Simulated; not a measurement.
# Ru3B2Ce, PBE with spin-orbit coupling: a self-consistent calculation at fixed positions

Program: an electronic-structure code (development build), plane waves with its own PAW datasets. The cell is strained, with displaced atoms. It was generated, and needn't be a real material.

## Input

Lengths are in Å, energies in eV and positions fractional. Keys for the starting density, mixing and convergence are left out.

```yaml
crystal:
  lattice:
    - [5.49471266, 0.00019915, -0.00137146]
    - [-2.74718385, 4.75630053, 0.00225817]
    - [-0.00074218, 0.00098259, 2.97346189]
  atoms:
    - { symbol: Ru, position: [0.48446441, 0.99172397, 0.49604312] }
    - { symbol: Ru, position: [0.49374361, 0.48849995, 0.4857537] }
    - { symbol: Ru, position: [0.04360684, 0.50355254, 0.49459164] }
    - { symbol: B, position: [0.34423639, 0.66123664, 0.00505386] }
    - { symbol: B, position: [0.6623685, 0.33533287, 0.98231671] }
    - { symbol: Ce, position: [0.99410382, 0.98204531, 0.99222212] }
kpoints:
  mp_grid: { grid: [4, 4, 6], shift: [0.0, 0.0, 0.5] }
magnetization:
  noncollinear: true
  spin_orbit: true
scf:
  occupations: { method: fermi_dirac }
hamiltonian:
  pseudopotentials: { kind: paw_fr }
  xc: pbe
basis:
  ecutwfc: 420
```

## Result

- Free energy: -24536.4329 eV per cell, -4089.4055 eV per atom (its zero depends on the PAW datasets)
- Energy extrapolated to zero smearing: -24536.3407 eV per cell
- Valence electrons: 66
- k-points at the start of the run: 48
- Spin: spinor wavefunctions, with every site's spin moment under 0.01 μB

Electrons near each atom are the smooth valence density's integral over a sphere (radii in Å: Ru 1.40, B 1.15, Ce 1.40). The spheres may overlap, only waves up to 11 Å⁻¹ are summed, and the values aren't ionic charges.

| Atom | Electrons |
|---|---|
| Ru 1 | 15.59 |
| Ru 2 | 15.72 |
| Ru 3 | 15.65 |
| B 4 | 3.48 |
| B 5 | 3.09 |
| Ce 6 | 9.54 |

Long-wave Fourier components of the smooth valence density, as its integral over the cell times exp(-iG·r), in electrons:

| h k l | d, Å | Re | Im |
|---|---|---|---|
| 1 0 0 | 4.758 | -7.78 | -4.96 |
| 1 -1 0 | 4.758 | -6.51 | 1.67 |
| 0 1 0 | 4.756 | -7.29 | 0.92 |
| 0 0 1 | 2.974 | -21.4 | -1.10 |
| 2 -1 0 | 2.747 | -1.67 | 5.44 |
| 1 1 0 | 2.747 | -2.40 | 2.84 |
| 1 -2 0 | 2.746 | -3.03 | -1.83 |
| 1 -1 -1 | 2.522 | 9.90 | -1.42 |
| 0 1 1 | 2.522 | 10.2 | 1.26 |
| 1 0 -1 | 2.522 | 10.6 | 2.63 |
| 1 0 1 | 2.522 | 10.1 | 4.18 |
| 1 -1 1 | 2.521 | 10.3 | -1.70 |
| 0 1 -1 | 2.521 | 10.0 | -0.57 |
| 2 0 0 | 2.379 | 23.0 | -1.69 |

This state isn't known to be the ground state. An open f shell has many self-consistent states, and a run often ends in a higher one.
